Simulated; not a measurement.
# Ce2Ag2Ge2, PBE: a self-consistent calculation at fixed positions

Program: an electronic-structure code (development build), plane waves with its own PAW datasets. The cell is strained, with displaced atoms. It was generated, and needn't be a real material.

## Input

Lengths are in Å, energies in eV and positions fractional. Keys for the starting density, mixing and convergence are left out.

```yaml
crystal:
  lattice:
    - [2.228229, 3.84403, 0.012853]
    - [-2.205681, 3.831012, 0.035966]
    - [-0.039219, 0.047827, 7.566504]
  atoms:
    - { symbol: Ce, position: [0.046485, 0.956563, 0.245125] }
    - { symbol: Ce, position: [0.969655, 0.975557, 0.763327] }
    - { symbol: Ag, position: [0.353576, 0.317948, 0.007055] }
    - { symbol: Ag, position: [0.67398, 0.678656, 0.493953] }
    - { symbol: Ge, position: [0.369404, 0.306165, 0.447931] }
    - { symbol: Ge, position: [0.704128, 0.612445, 0.957535] }
kpoints:
  mp_grid: { grid: [5, 5, 3], shift: [0.0, 0.5, 0.5] }
magnetization:
  spin_polarized: false
scf:
  occupations: { method: fermi_dirac }
  lower_state_search: "off"
hamiltonian:
  pseudopotentials: { kind: paw }
  xc: pbe
basis:
  ecutwfc: 420
```

## Result

- Free energy: -36924.6831 eV per cell, -6154.1138 eV per atom (its zero depends on the PAW datasets)
- Energy extrapolated to zero smearing: -36924.4235 eV per cell
- Valence electrons: 90
- k-points at the start of the run: 38
- Spin: not polarised

Electrons near each atom are the smooth valence density's integral over a sphere (radii in Å: Ce 1.40, Ag 1.40, Ge 1.40). The spheres may overlap, only waves up to 11 Å⁻¹ are summed, and the values aren't ionic charges.

| Atom | Electrons |
|---|---|
| Ce 1 | 9.39 |
| Ce 2 | 9.38 |
| Ag 3 | 18.36 |
| Ag 4 | 18.29 |
| Ge 5 | 13.16 |
| Ge 6 | 13.22 |

Long-wave Fourier components of the smooth valence density, as its integral over the cell times exp(-iG·r), in electrons:

| h k l | d, Å | Re | Im |
|---|---|---|---|
| 0 0 1 | 7.566 | 1.38 | -2.25 |
| 1 0 0 | 3.849 | -13.7 | 3.26 |
| 1 1 0 | 3.837 | -12.7 | 3.03 |
| 0 1 0 | 3.829 | -12.0 | -0.57 |
| 0 0 2 | 3.783 | 34.4 | 12.8 |
| 1 1 1 | 3.440 | 6.43 | 5.88 |
| 0 1 1 | 3.438 | -7.73 | -9.35 |
| 1 0 -1 | 3.434 | 10.4 | -8.46 |
| 1 0 1 | 3.427 | -5.32 | -3.96 |
| 1 1 -1 | 3.405 | -0.93 | 4.58 |
| 0 1 -1 | 3.396 | 1.04 | -8.61 |
| 0 1 2 | 2.712 | -25.1 | -8.36 |
| 1 1 2 | 2.711 | -25.4 | -5.01 |
| 1 0 -2 | 2.702 | -24.4 | 8.12 |

This state isn't known to be the ground state.
